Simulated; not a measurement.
# Rh3, r2SCAN: a self-consistent calculation at fixed positions

Program: an electronic-structure code (development build), plane waves with its own PAW datasets. The cell is a crystal's, with a point defect. It was generated, and needn't be a real material.

## Input

Lengths are in Å, energies in eV and positions fractional. Keys for the starting density, mixing and convergence are left out.

```yaml
crystal:
  lattice:
    - [-2.110698, 3.893939, 1.912139]
    - [1.972019, -2.018519, 3.828699]
    - [1.937435, 1.885057, -0.049439]
  atoms:
    - { symbol: Rh, position: [0.008755, 0.999963, 0.972736] }
    - { symbol: Rh, position: [0.985922, 0.492388, 0.503088] }
    - { symbol: Rh, position: [0.506544, 0.258162, 0.241064] }
kpoints:
  mp_grid: { grid: [4, 4, 7], shift: [0.0, 0.0, 0.0] }
magnetization:
  spin_polarized: false
scf:
  occupations: { method: fermi_dirac }
  lower_state_search: "off"
hamiltonian:
  pseudopotentials: { kind: paw }
  xc: r2scan
basis:
  ecutwfc: 500
```

## Result

- Free energy: -19243.5528 eV per cell, -6414.5176 eV per atom (its zero depends on the PAW datasets)
- Energy extrapolated to zero smearing: -19243.4662 eV per cell
- Valence electrons: 51
- k-points at the start of the run: 58
- Spin: not polarised

Electrons near each atom are the smooth valence density's integral over a sphere (radii in Å: Rh 1.40). The spheres may overlap, only waves up to 11 Å⁻¹ are summed, and the values aren't ionic charges.

| Atom | Electrons |
|---|---|
| Rh 1 | 16.10 |
| Rh 2 | 16.14 |
| Rh 3 | 16.03 |

Long-wave Fourier components of the smooth valence density, as its integral over the cell times exp(-iG·r), in electrons:

| h k l | d, Å | Re | Im |
|---|---|---|---|
| 0 1 0 | 4.652 | -0.68 | -14.4 |
| 1 0 0 | 4.579 | 13.6 | 1.03 |
| 1 -1 0 | 3.666 | 0.12 | -13.4 |
| 1 1 0 | 2.969 | 1.06 | 8.36 |
| 0 0 1 | 2.621 | 0.39 | -7.55 |
| 1 0 1 | 2.561 | -0.17 | 9.55 |
| 0 2 0 | 2.326 | 8.22 | 1.63 |
| 1 -1 1 | 2.322 | 8.10 | 0.58 |
| 0 1 1 | 2.322 | 8.01 | 1.59 |
| 2 0 0 | 2.289 | 24.0 | -0.14 |
| 1 -2 0 | 2.273 | 23.8 | 0.00 |
| 0 1 -1 | 2.248 | 23.3 | -1.65 |
| 2 -1 0 | 2.248 | 0.28 | 5.87 |
| 1 1 1 | 2.172 | 22.4 | 1.47 |

This state isn't known to be the ground state.
